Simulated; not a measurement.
# MnP, PBEsol: a self-consistent calculation at fixed positions

Program: an electronic-structure code (development build), plane waves with its own PAW datasets. The cell is a known structure type with other elements put in, at an estimated volume. It was generated, and needn't be a real material.

## Input

Lengths are in Å, energies in eV and positions fractional. Keys for the starting density, mixing and convergence are left out.

```yaml
crystal:
  lattice:
    - [0.0, 2.73304853, 2.73304853]
    - [2.73304853, 0.0, 2.73304853]
    - [2.73304853, 2.73304853, 0.0]
  atoms:
    - { symbol: Mn, position: [0.0, 0.0, 0.0], spin: 4.0 }
    - { symbol: P, position: [0.25, 0.25, 0.25] }
kpoints:
  mp_grid: { grid: [6, 6, 6], shift: [0.0, 0.0, 0.0] }
magnetization:
  spin_polarized: true
scf:
  occupations: { method: fermi_dirac }
hamiltonian:
  pseudopotentials: { kind: paw }
  xc: pbesol
basis:
  ecutwfc: 420
```

## Result

- Free energy: -4608.4075 eV per cell, -2304.2038 eV per atom (its zero depends on the PAW datasets)
- Energy extrapolated to zero smearing: -4608.3784 eV per cell
- Valence electrons: 20
- k-points at the start of the run: 16
- Spin: collinear
- Total spin moment of the cell: about 3.3 μB

Electrons near each atom are the smooth valence density's integral over a sphere (radii in Å: Mn 1.40, P 1.39). The spheres may overlap, only waves up to 11 Å⁻¹ are summed, and the values aren't ionic charges. The spin moments are the program's own, from other spheres that don't overlap.

| Atom | Electrons | Spin moment, μB |
|---|---|---|
| Mn 1 | 14.38 | 3.12 |
| P 2 | 4.61 | -0.16 |

Long-wave Fourier components of the smooth valence density, as the integral over the cell of the density times exp(-iG·r), in electrons:

| h k l | d, Å | Re | Im |
|---|---|---|---|
| 0 0 1 | 3.156 | 10.6 | -1.96 |
| 0 1 0 | 3.156 | 10.6 | -1.96 |
| 1 0 0 | 3.156 | 10.6 | -1.96 |
| 1 1 1 | 3.156 | 10.6 | 1.96 |
| 0 1 1 | 2.733 | 8.32 | 0.00 |
| 1 0 1 | 2.733 | 8.32 | 0.00 |
| 1 1 0 | 2.733 | 8.32 | 0.00 |
| 0 1 -1 | 1.933 | 7.47 | 0.00 |
| 1 0 -1 | 1.933 | 7.47 | 0.00 |
| 1 1 2 | 1.933 | 7.47 | 0.00 |
| 1 2 1 | 1.933 | 7.47 | 0.00 |
| 1 -1 0 | 1.933 | 7.47 | 0.00 |
| 2 1 1 | 1.933 | 7.47 | 0.00 |
| 1 1 -1 | 1.648 | 5.95 | 0.13 |

This state isn't known to be the ground state.
